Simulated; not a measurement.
# LaFeGe3, r2SCAN: a self-consistent calculation at fixed positions

Program: an electronic-structure code (development build), plane waves with its own PAW datasets. The cell matches entry 2204979 of the Crystallography Open Database, at 0.984 times its volume per atom.

## Input

Lengths are in Å, energies in eV and positions fractional. Keys for the starting density, mixing and convergence are left out.

```yaml
crystal:
  lattice:
    - [0.0, 4.341846, 0.0]
    - [4.341846, 0.0, 0.0]
    - [2.170923, 2.170923, -4.958715]
  atoms:
    - { symbol: La, position: [0.0, 0.0, 0.0] }
    - { symbol: Fe, position: [0.6636, 0.6636, 0.6728] }
    - { symbol: Ge, position: [0.43307, 0.43307, 0.13386] }
    - { symbol: Ge, position: [0.75686, 0.25686, 0.48628] }
    - { symbol: Ge, position: [0.25686, 0.75686, 0.48628] }
kpoints:
  mp_grid: { grid: [5, 5, 4], shift: [0.0, 0.0, 0.0] }
magnetization:
  spin_polarized: false
scf:
  occupations: { method: gaussian, width: 0.0142 }
  lower_state_search: "off"
hamiltonian:
  pseudopotentials: { kind: paw }
  xc: r2scan
basis:
  ecutwfc: 500
```

## Result

- Free energy: -23661.3840 eV per cell, -4732.2768 eV per atom (its zero depends on the PAW datasets)
- Energy extrapolated to zero smearing: -23661.3839 eV per cell
- Valence electrons: 69
- k-points at the start of the run: 33
- Spin: not polarised

Electrons near each atom are the smooth valence density's integral over a sphere (radii in Å: La 1.40, Fe 1.40, Ge 1.40). The spheres may overlap, only waves up to 11 Å⁻¹ are summed, and the values aren't ionic charges.

| Atom | Electrons |
|---|---|
| La 1 | 8.28 |
| Fe 2 | 16.15 |
| Ge 3 | 13.08 |
| Ge 4 | 13.09 |
| Ge 5 | 13.09 |

Long-wave Fourier components of the smooth valence density, as its integral over the cell times exp(-iG·r), in electrons:

| h k l | d, Å | Re | Im |
|---|---|---|---|
| 0 0 1 | 4.959 | -15.1 | 1.47 |
| 0 1 0 | 3.977 | -11.1 | 6.80 |
| 0 1 1 | 3.977 | -11.1 | -6.80 |
| 1 0 0 | 3.977 | -11.1 | 6.80 |
| 1 0 1 | 3.977 | -11.1 | -6.80 |
| 1 1 1 | 3.070 | 5.93 | 0.00 |
| 1 -1 0 | 3.070 | 5.93 | 0.00 |
| 0 1 2 | 2.630 | 10.9 | 7.92 |
| 0 1 -1 | 2.630 | 10.9 | -7.92 |
| 1 0 2 | 2.630 | 10.9 | 7.92 |
| 1 0 -1 | 2.630 | 10.9 | -7.92 |
| 1 1 0 | 2.610 | 21.7 | -4.19 |
| 1 1 2 | 2.610 | 21.7 | 4.19 |
| 1 -1 1 | 2.610 | 21.7 | 4.19 |

This state isn't known to be the ground state.
